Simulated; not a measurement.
# Mn4Cr8S16, r2SCAN +U: a self-consistent calculation at fixed positions

Program: an electronic-structure code (development build), plane waves with its own PAW datasets. The cell is strained, with displaced atoms. It was generated, and needn't be a real material.

## Input

Lengths are in Å, energies in eV and positions fractional. Keys for the starting density, mixing and convergence are left out.

```yaml
crystal:
  lattice:
    - [-4.86888, 9.803515, 4.99268]
    - [4.953529, 0.07265, 4.932029]
    - [4.973759, 4.927987, 0.05242]
  atoms:
    - { symbol: Mn, position: [0.974715, 0.001212, 0.017858], spin: 4.5 }
    - { symbol: Mn, position: [0.49836, 0.522473, 0.988245], spin: 4.5 }
    - { symbol: Mn, position: [0.115998, 0.350738, 0.281238], spin: 4.5 }
    - { symbol: Mn, position: [0.61345, 0.867476, 0.27073], spin: 4.5 }
    - { symbol: Cr, position: [0.307247, 0.939366, 0.626414], spin: 3.0 }
    - { symbol: Cr, position: [0.817554, 0.446905, 0.630192], spin: 3.0 }
    - { symbol: Cr, position: [0.064103, 0.693098, 0.594798], spin: 3.0 }
    - { symbol: Cr, position: [0.573501, 0.194292, 0.614979], spin: 3.0 }
    - { symbol: Cr, position: [0.312253, 0.928764, 0.142486], spin: 3.0 }
    - { symbol: Cr, position: [0.806304, 0.412586, 0.129733], spin: 3.0 }
    - { symbol: Cr, position: [0.306468, 0.432367, 0.628355], spin: 3.0 }
    - { symbol: Cr, position: [0.802454, 0.955219, 0.596196], spin: 3.0 }
    - { symbol: S, position: [0.184258, 0.572621, 0.419224], spin: 0.0 }
    - { symbol: S, position: [0.700418, 0.087801, 0.363558], spin: 0.0 }
    - { symbol: S, position: [0.213012, 0.082139, 0.888008], spin: 0.0 }
    - { symbol: S, position: [0.701621, 0.574874, 0.86848], spin: 0.0 }
    - { symbol: S, position: [0.180924, 0.570333, 0.836476], spin: 0.0 }
    - { symbol: S, position: [0.712372, 0.096295, 0.819016], spin: 0.0 }
    - { symbol: S, position: [0.421852, 0.839687, 0.894784], spin: 0.0 }
    - { symbol: S, position: [0.937287, 0.343224, 0.869171], spin: 0.0 }
    - { symbol: S, position: [0.426364, 0.808441, 0.412229], spin: 0.0 }
    - { symbol: S, position: [0.930844, 0.326126, 0.370489], spin: 0.0 }
    - { symbol: S, position: [0.412832, 0.275015, 0.885099], spin: 0.0 }
    - { symbol: S, position: [0.924449, 0.786692, 0.87006], spin: 0.0 }
    - { symbol: S, position: [0.183835, 0.032235, 0.395316], spin: 0.0 }
    - { symbol: S, position: [0.684966, 0.545015, 0.36674], spin: 0.0 }
    - { symbol: S, position: [0.425422, 0.297252, 0.403997], spin: 0.0 }
    - { symbol: S, position: [0.930493, 0.81048, 0.415795], spin: 0.0 }
kpoints:
  mp_grid: { grid: [2, 3, 3], shift: [0.5, 0.5, 0.0] }
magnetization:
  spin_polarized: true
scf:
  occupations: { method: fermi_dirac }
hamiltonian:
  pseudopotentials: { kind: paw }
  xc: r2scan
  hubbard:
    projectors: all-electron-ortho-atomic
    sites: [{ species: Mn, l: d, u_eff: 1.24 }]
basis:
  ecutwfc: 500
```

## Result

- Free energy: -57194.8174 eV per cell, -2042.6721 eV per atom (its zero depends on the PAW datasets)
- Energy extrapolated to zero smearing: -57194.8145 eV per cell
- Valence electrons: 268
- k-points at the start of the run: 9
- Spin: collinear

Electrons near each atom are the smooth valence density's integral over a sphere (radii in Å: Mn 1.40, Cr 1.40, S 1.32). The spheres may overlap, only waves up to 11 Å⁻¹ are summed, and the values aren't ionic charges. The spin moments are the program's own, from other spheres that don't overlap.

| Atom | Electrons | Spin moment, μB |
|---|---|---|
| Mn 1 | 14.33 | 3.92 |
| Mn 2 | 14.29 | 4.00 |
| Mn 3 | 14.49 | 3.81 |
| Mn 4 | 14.49 | 3.82 |
| Cr 5 | 13.45 | -2.59 |
| Cr 6 | 13.48 | -2.56 |
| Cr 7 | 14.03 | -2.28 |
| Cr 8 | 13.35 | -2.67 |
| Cr 9 | 13.86 | -2.44 |
| Cr 10 | 13.79 | -2.34 |
| Cr 11 | 13.83 | -2.46 |
| Cr 12 | 13.78 | -2.40 |
| S 13 | 5.79 | 0.02 |
| S 14 | 5.84 | 0.02 |
| S 15 | 5.60 | 0.07 |
| S 16 | 5.60 | 0.06 |
| S 17 | 5.53 | 0.07 |
| S 18 | 5.60 | 0.05 |
| S 19 | 5.64 | 0.06 |
| S 20 | 5.72 | 0.04 |
| S 21 | 5.69 | 0.03 |
| S 22 | 5.64 | 0.04 |
| S 23 | 5.58 | 0.06 |
| S 24 | 5.47 | 0.05 |
| S 25 | 5.71 | 0.04 |
| S 26 | 5.59 | 0.06 |
| S 27 | 5.55 | 0.06 |
| S 28 | 5.75 | 0.02 |

Long-wave Fourier components of the smooth valence density, as the integral over the cell of the density times exp(-iG·r), in electrons:

| h k l | d, Å | Re | Im |
|---|---|---|---|
| 1 0 0 | 11.361 | 1.86 | 1.92 |
| 0 1 1 | 5.990 | -0.84 | -7.20 |
| 0 1 0 | 5.907 | 1.61 | -2.16 |
| 1 0 1 | 5.903 | -1.44 | 0.65 |
| 1 1 1 | 5.746 | -12.3 | -20.7 |
| 2 0 0 | 5.680 | -15.5 | 15.5 |
| 0 0 1 | 5.664 | -21.1 | 8.04 |
| 1 -1 0 | 5.633 | -14.5 | -6.64 |
| 1 -1 -1 | 4.942 | 2.27 | 0.61 |
| 1 1 0 | 4.920 | 1.51 | -4.14 |
| 2 0 1 | 4.896 | 0.47 | 5.29 |
| 2 1 1 | 4.554 | 3.34 | 3.82 |
| 1 0 -1 | 4.511 | -4.63 | 3.62 |
| 2 -1 0 | 4.478 | -3.84 | -0.84 |

This state isn't known to be the ground state.
